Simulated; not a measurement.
# RbPt3, a composed functional: a self-consistent calculation at fixed positions

Program: an electronic-structure code (development build), plane waves with its own PAW datasets. The cell is a known structure type with other elements put in, at an estimated volume. It was generated, and needn't be a real material.

## Input

Lengths are in Å, energies in eV and positions fractional. Keys for the starting density, mixing and convergence are left out.

```yaml
crystal:
  lattice:
    - [4.442588, 0.0, 0.0]
    - [0.0, 4.442588, 0.0]
    - [0.0, 0.0, 4.442588]
  atoms:
    - { symbol: Rb, position: [0.0, 0.0, 0.0] }
    - { symbol: Pt, position: [0.0, 0.5, 0.5] }
    - { symbol: Pt, position: [0.5, 0.0, 0.5] }
    - { symbol: Pt, position: [0.5, 0.5, 0.0] }
kpoints:
  mp_grid: { grid: [3, 3, 3], shift: [0, 0, 0] }
magnetization:
  spin_polarized: false
scf:
  occupations: { method: methfessel_paxton, width: 0.038 }
hamiltonian:
  pseudopotentials: { kind: paw }
  xc: { preset: r2scan0, exx: 0.116 }
basis:
  ecutwfc: 500
```

## Result

The hybrid ran on the mesh above. Its free energy and density were then corrected to a 4×4×4 mesh, by adding the change that an r2SCAN run showed between the two meshes.

- Free energy: -40879.8582 eV per cell, -10219.9645 eV per atom (its zero depends on the PAW datasets)
- Valence electrons: 63
- k-points at the start of the run: 4
- Spin: not polarised

Electrons near each atom are the smooth valence density's integral over a sphere (radii in Å: Rb 1.40, Pt 1.40). The spheres may overlap, only waves up to 11 Å⁻¹ are summed, and the values aren't ionic charges.

| Atom | Electrons |
|---|---|
| Rb 1 | 7.64 |
| Pt 2 | 16.67 |
| Pt 3 | 16.67 |
| Pt 4 | 16.67 |

Long-wave Fourier components of the smooth valence density, as its integral over the cell times exp(-iG·r), in electrons:

| h k l | d, Å | Re | Im |
|---|---|---|---|
| 0 0 1 | 4.443 | -8.04 | 0.00 |
| 0 1 0 | 4.443 | -8.04 | 0.00 |
| 1 0 0 | 4.443 | -8.04 | 0.00 |
| 0 1 1 | 3.141 | -6.93 | 0.00 |
| 0 1 -1 | 3.141 | -6.93 | 0.00 |
| 1 0 1 | 3.141 | -6.93 | 0.00 |
| 1 0 -1 | 3.141 | -6.93 | 0.00 |
| 1 1 0 | 3.141 | -6.93 | 0.00 |
| 1 -1 0 | 3.141 | -6.93 | 0.00 |
| 1 1 1 | 2.565 | 30.9 | 0.00 |
| 1 1 -1 | 2.565 | 30.9 | 0.00 |
| 1 -1 1 | 2.565 | 30.9 | 0.00 |
| 1 -1 -1 | 2.565 | 30.9 | 0.00 |
| 0 0 2 | 2.221 | 25.3 | 0.00 |

This state isn't known to be the ground state.
